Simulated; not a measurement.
# CKAs2S7, PBE: a self-consistent calculation at fixed positions

Program: an electronic-structure code (development build), plane waves with its own PAW datasets. The cell is a known structure type with other elements put in, then strained and with its atoms displaced. It was generated, and needn't be a real material.

## Input

Lengths are in Å, energies in eV and positions fractional. Keys for the starting density, mixing and convergence are left out.

```yaml
crystal:
  lattice:
    - [4.580846, 4.857001, -0.05012]
    - [4.182454, -4.503092, 0.091972]
    - [0.870318, 0.128955, -6.57639]
  atoms:
    - { symbol: C, position: [0.494729, 0.524856, 0.984315] }
    - { symbol: K, position: [0.069634, 0.915283, 0.496632] }
    - { symbol: As, position: [0.05275, 0.373849, 0.90825] }
    - { symbol: As, position: [0.685898, 0.962089, 0.072571] }
    - { symbol: S, position: [0.812508, 0.477666, 0.744259] }
    - { symbol: S, position: [0.522843, 0.159897, 0.240985] }
    - { symbol: S, position: [0.468696, 0.844199, 0.795869] }
    - { symbol: S, position: [0.141609, 0.446583, 0.173905] }
    - { symbol: S, position: [0.325415, 0.399258, 0.682337] }
    - { symbol: S, position: [0.632211, 0.685055, 0.285811] }
    - { symbol: S, position: [0.962752, 0.015068, 0.971314] }
kpoints:
  mp_grid: { grid: [3, 3, 3], shift: [0.0, 0.5, 0.0] }
magnetization:
  spin_polarized: false
scf:
  occupations: { method: fermi_dirac }
  lower_state_search: "off"
hamiltonian:
  pseudopotentials: { kind: paw }
  xc: pbe
basis:
  ecutwfc: 420
```

## Result

- Free energy: -17808.8486 eV per cell, -1618.9862 eV per atom (its zero depends on the PAW datasets)
- Energy extrapolated to zero smearing: -17808.7751 eV per cell
- Valence electrons: 85
- k-points at the start of the run: 14
- Spin: not polarised

Electrons near each atom are the smooth valence density's integral over a sphere (radii in Å: C 1.06, K 1.40, As 1.40, S 1.32). The spheres may overlap, only waves up to 11 Å⁻¹ are summed, and the values aren't ionic charges.

| Atom | Electrons |
|---|---|
| C 1 | 3.00 |
| K 2 | 7.79 |
| As 3 | 14.81 |
| As 4 | 15.13 |
| S 5 | 5.27 |
| S 6 | 5.42 |
| S 7 | 5.03 |
| S 8 | 5.47 |
| S 9 | 5.18 |
| S 10 | 5.24 |
| S 11 | 5.84 |

Long-wave Fourier components of the smooth valence density, as its integral over the cell times exp(-iG·r), in electrons:

| h k l | d, Å | Re | Im |
|---|---|---|---|
| 1 0 0 | 6.617 | 5.15 | 5.56 |
| 0 0 1 | 6.578 | 24.8 | 2.52 |
| 0 1 0 | 6.119 | 1.42 | -3.21 |
| 1 0 1 | 4.962 | 9.66 | 19.1 |
| 1 -1 0 | 4.667 | 1.71 | 22.9 |
| 0 1 1 | 4.641 | 4.31 | -19.4 |
| 1 0 -1 | 4.416 | -6.37 | 0.15 |
| 1 1 0 | 4.336 | -14.6 | 3.58 |
| 0 1 -1 | 4.335 | -4.85 | 3.91 |
| 1 -1 1 | 3.861 | -6.92 | 24.3 |
| 1 1 1 | 3.847 | -3.84 | 4.19 |
| 1 -1 -1 | 3.754 | -6.12 | 28.3 |
| 1 1 -1 | 3.430 | -25.7 | 2.12 |
| 2 0 0 | 3.308 | 10.3 | -17.7 |

This state isn't known to be the ground state.
